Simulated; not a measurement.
# Sm2O2Cl2, PBE +U: a self-consistent calculation at fixed positions

Program: an electronic-structure code (development build), plane waves with its own PAW datasets. The cell matches entry 9009181 of the Crystallography Open Database, at 1.007 times its volume per atom.

## Input

Lengths are in Å, energies in eV and positions fractional. Keys for the starting density, mixing and convergence are left out.

```yaml
crystal:
  lattice:
    - [3.991563, 0.0, 0.0]
    - [0.0, 3.991563, 0.0]
    - [0.0, 0.0, 6.737141]
  atoms:
    - { symbol: Sm, position: [0.0, 0.5, 0.17], spin: 5.0 }
    - { symbol: Sm, position: [0.5, 0.0, 0.83], spin: 5.0 }
    - { symbol: O, position: [0.0, 0.0, 0.0] }
    - { symbol: O, position: [0.5, 0.5, 0.0] }
    - { symbol: Cl, position: [0.0, 0.5, 0.63] }
    - { symbol: Cl, position: [0.5, 0.0, 0.37] }
kpoints:
  mp_grid: { grid: [5, 5, 3], shift: [0.0, 0.0, 0.5] }
magnetization:
  spin_polarized: true
scf:
  occupations: { method: cold, width: 0.1742 }
hamiltonian:
  pseudopotentials: { kind: paw }
  xc: pbe
  hubbard:
    projectors: all-electron-ortho-atomic
    sites:
      - { species: Sm, l: f, u_eff: 5.15 }
      - { species: Cl, l: p, u_eff: 0.0 }
    v: [{ species: [Sm, Cl], l: [f, p], v: 0.41, r_cut: 3.719 }]
basis:
  ecutwfc: 420
```

## Result

- Free energy: -19793.2000 eV per cell, -3298.8667 eV per atom (its zero depends on the PAW datasets)
- Energy extrapolated to zero smearing: -19793.2000 eV per cell
- Valence electrons: 58
- k-points at the start of the run: 38 (the crystal's symmetry wasn't imposed)
- Spin: collinear
- Total spin moment of the cell: about 10.0 μB

Electrons near each atom are the smooth valence density's integral over a sphere (radii in Å: Sm 1.40, O 0.95, Cl 1.28). The spheres may overlap, only waves up to 11 Å⁻¹ are summed, and the values aren't ionic charges. The spin moments are the program's own, from other spheres that don't overlap.

| Atom | Electrons | Spin moment, μB |
|---|---|---|
| Sm 1 | 13.64 | 4.88 |
| Sm 2 | 13.64 | 4.88 |
| O 3 | 5.74 | -0.05 |
| O 4 | 5.74 | -0.05 |
| Cl 5 | 6.26 | -0.01 |
| Cl 6 | 6.26 | -0.01 |

Long-wave Fourier components of the smooth valence density, as its integral over the cell times exp(-iG·r), in electrons:

| h k l | d, Å | Re | Im |
|---|---|---|---|
| 0 0 1 | 6.737 | 16.3 | 0.00 |
| 0 1 1 | 3.434 | 0.00 | 10.8 |
| 0 1 -1 | 3.434 | 0.00 | -10.8 |
| 1 0 1 | 3.434 | 0.00 | -10.8 |
| 1 0 -1 | 3.434 | 0.00 | 10.8 |
| 0 0 2 | 3.369 | -0.89 | 0.00 |
| 1 1 0 | 2.822 | -13.9 | -0.01 |
| 1 -1 0 | 2.822 | -13.9 | 0.01 |
| 1 1 1 | 2.603 | 4.95 | 0.00 |
| 1 1 -1 | 2.603 | 4.96 | -0.01 |
| 1 -1 1 | 2.603 | 4.95 | 0.00 |
| 1 -1 -1 | 2.603 | 4.96 | 0.01 |
| 0 1 2 | 2.574 | -0.01 | 17.8 |
| 0 1 -2 | 2.574 | 0.01 | -17.8 |

This state isn't known to be the ground state. An open f shell has many self-consistent states, and a run often ends in a higher one.
